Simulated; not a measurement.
# ReS6TaSr2, r2SCAN: a self-consistent calculation at fixed positions

Program: an electronic-structure code (development build), plane waves with its own PAW datasets. The cell is a known structure type with other elements put in, at an estimated volume. It was generated, and needn't be a real material.

## Input

Lengths are in Å, energies in eV and positions fractional. Keys for the starting density, mixing and convergence are left out.

```yaml
crystal:
  lattice:
    - [0.0, 6.49788506, 0.0]
    - [6.49788506, 0.0, 0.0]
    - [3.24894253, 3.24894253, -4.62088235]
  atoms:
    - { symbol: Re, position: [0.0, 0.0, 0.0] }
    - { symbol: S, position: [0.2466, 0.2466, 0.0] }
    - { symbol: S, position: [0.2466, 0.7534, 0.0] }
    - { symbol: S, position: [0.7534, 0.7534, 0.0] }
    - { symbol: S, position: [0.7534, 0.2466, 0.0] }
    - { symbol: Ta, position: [0.5, 0.5, 0.0] }
    - { symbol: S, position: [0.2471, 0.2471, 0.5058] }
    - { symbol: S, position: [0.7529, 0.7529, 0.4942] }
    - { symbol: Sr, position: [0.75, 0.25, 0.5] }
    - { symbol: Sr, position: [0.25, 0.75, 0.5] }
kpoints:
  mp_grid: { grid: [4, 4, 4], shift: [0.0, 0.0, 0.0] }
magnetization:
  spin_polarized: false
scf:
  occupations: { method: fermi_dirac }
  lower_state_search: "off"
hamiltonian:
  pseudopotentials: { kind: paw }
  xc: r2scan
basis:
  ecutwfc: 500
```

## Result

- Free energy: -33381.8915 eV per cell, -3338.1891 eV per atom (its zero depends on the PAW datasets)
- Energy extrapolated to zero smearing: -33381.8419 eV per cell
- Valence electrons: 84
- k-points at the start of the run: 13
- Spin: not polarised

Electrons near each atom are the smooth valence density's integral over a sphere (radii in Å: Re 1.40, S 1.32, Ta 1.40, Sr 1.40). The spheres may overlap, only waves up to 11 Å⁻¹ are summed, and the values aren't ionic charges.

| Atom | Electrons |
|---|---|
| Re 1 | 14.29 |
| S 2 | 5.71 |
| S 3 | 5.71 |
| S 4 | 5.71 |
| S 5 | 5.71 |
| Ta 6 | 11.61 |
| S 7 | 5.70 |
| S 8 | 5.70 |
| Sr 9 | 7.96 |
| Sr 10 | 7.96 |

Long-wave Fourier components of the smooth valence density, as its integral over the cell times exp(-iG·r), in electrons:

| h k l | d, Å | Re | Im |
|---|---|---|---|
| 0 1 0 | 5.316 | 2.56 | 0.00 |
| 0 1 1 | 5.316 | 2.56 | 0.00 |
| 1 0 0 | 5.316 | 2.56 | 0.00 |
| 1 0 1 | 5.316 | 2.56 | 0.00 |
| 0 0 1 | 4.621 | 15.9 | 0.00 |
| 1 1 1 | 4.595 | 15.9 | 0.00 |
| 1 -1 0 | 4.595 | 15.9 | 0.00 |
| 1 1 0 | 3.258 | 19.9 | 0.00 |
| 1 1 2 | 3.258 | 19.9 | 0.00 |
| 1 -1 1 | 3.258 | 19.9 | 0.00 |
| 1 -1 -1 | 3.258 | 19.9 | 0.00 |
| 0 2 1 | 3.249 | 19.8 | 0.00 |
| 2 0 1 | 3.249 | 19.8 | 0.00 |
| 0 1 2 | 2.784 | 1.64 | 0.00 |

This state isn't known to be the ground state.
